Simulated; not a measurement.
# PdCd2, PBE: a self-consistent calculation at fixed positions

Program: an electronic-structure code (development build), plane waves with its own PAW datasets. The cell is a known structure type with other elements put in, then strained and with its atoms displaced. It was generated, and needn't be a real material.

## Input

Lengths are in Å, energies in eV and positions fractional. Keys for the starting density, mixing and convergence are left out.

```yaml
crystal:
  lattice:
    - [4.492181, 0.00709, 0.044522]
    - [0.00709, 4.411495, -0.003809]
    - [0.029329, -0.002509, 2.948181]
  atoms:
    - { symbol: Pd, position: [0.014879, 0.967659, 0.008792] }
    - { symbol: Cd, position: [0.974461, 0.54905, 0.5012] }
    - { symbol: Cd, position: [0.503138, 0.001647, 0.509621] }
kpoints:
  mp_grid: { grid: [4, 4, 6], shift: [0.5, 0.0, 0.5] }
magnetization:
  spin_polarized: false
scf:
  occupations: { method: fermi_dirac }
  lower_state_search: "off"
hamiltonian:
  pseudopotentials: { kind: paw }
  xc: pbe
basis:
  ecutwfc: 420
```

## Result

- Free energy: -23481.4286 eV per cell, -7827.1429 eV per atom (its zero depends on the PAW datasets)
- Energy extrapolated to zero smearing: -23481.4095 eV per cell
- Valence electrons: 58
- k-points at the start of the run: 48
- Spin: not polarised

Electrons near each atom are the smooth valence density's integral over a sphere (radii in Å: Pd 1.40, Cd 1.40). The spheres may overlap, only waves up to 11 Å⁻¹ are summed, and the values aren't ionic charges.

| Atom | Electrons |
|---|---|
| Pd 1 | 17.68 |
| Cd 2 | 19.11 |
| Cd 3 | 18.91 |

Long-wave Fourier components of the smooth valence density, as its integral over the cell times exp(-iG·r), in electrons:

| h k l | d, Å | Re | Im |
|---|---|---|---|
| 1 0 0 | 4.492 | 14.5 | 1.57 |
| 0 1 0 | 4.412 | 15.1 | 7.76 |
| 1 1 0 | 3.152 | -15.6 | 3.81 |
| 1 -1 0 | 3.142 | -14.7 | -9.68 |
| 0 0 1 | 2.948 | -15.0 | 0.26 |
| 1 0 1 | 2.487 | 9.72 | -4.15 |
| 0 1 -1 | 2.453 | 8.75 | -1.50 |
| 0 1 1 | 2.449 | 8.91 | -1.31 |
| 1 0 -1 | 2.442 | 9.68 | -1.82 |
| 2 0 0 | 2.246 | 29.0 | 1.32 |
| 0 2 0 | 2.206 | 26.5 | -2.81 |
| 1 1 1 | 2.167 | 28.4 | -2.01 |
| 1 -1 1 | 2.166 | 26.9 | 0.93 |
| 1 1 -1 | 2.140 | 27.9 | 0.27 |

This state isn't known to be the ground state.
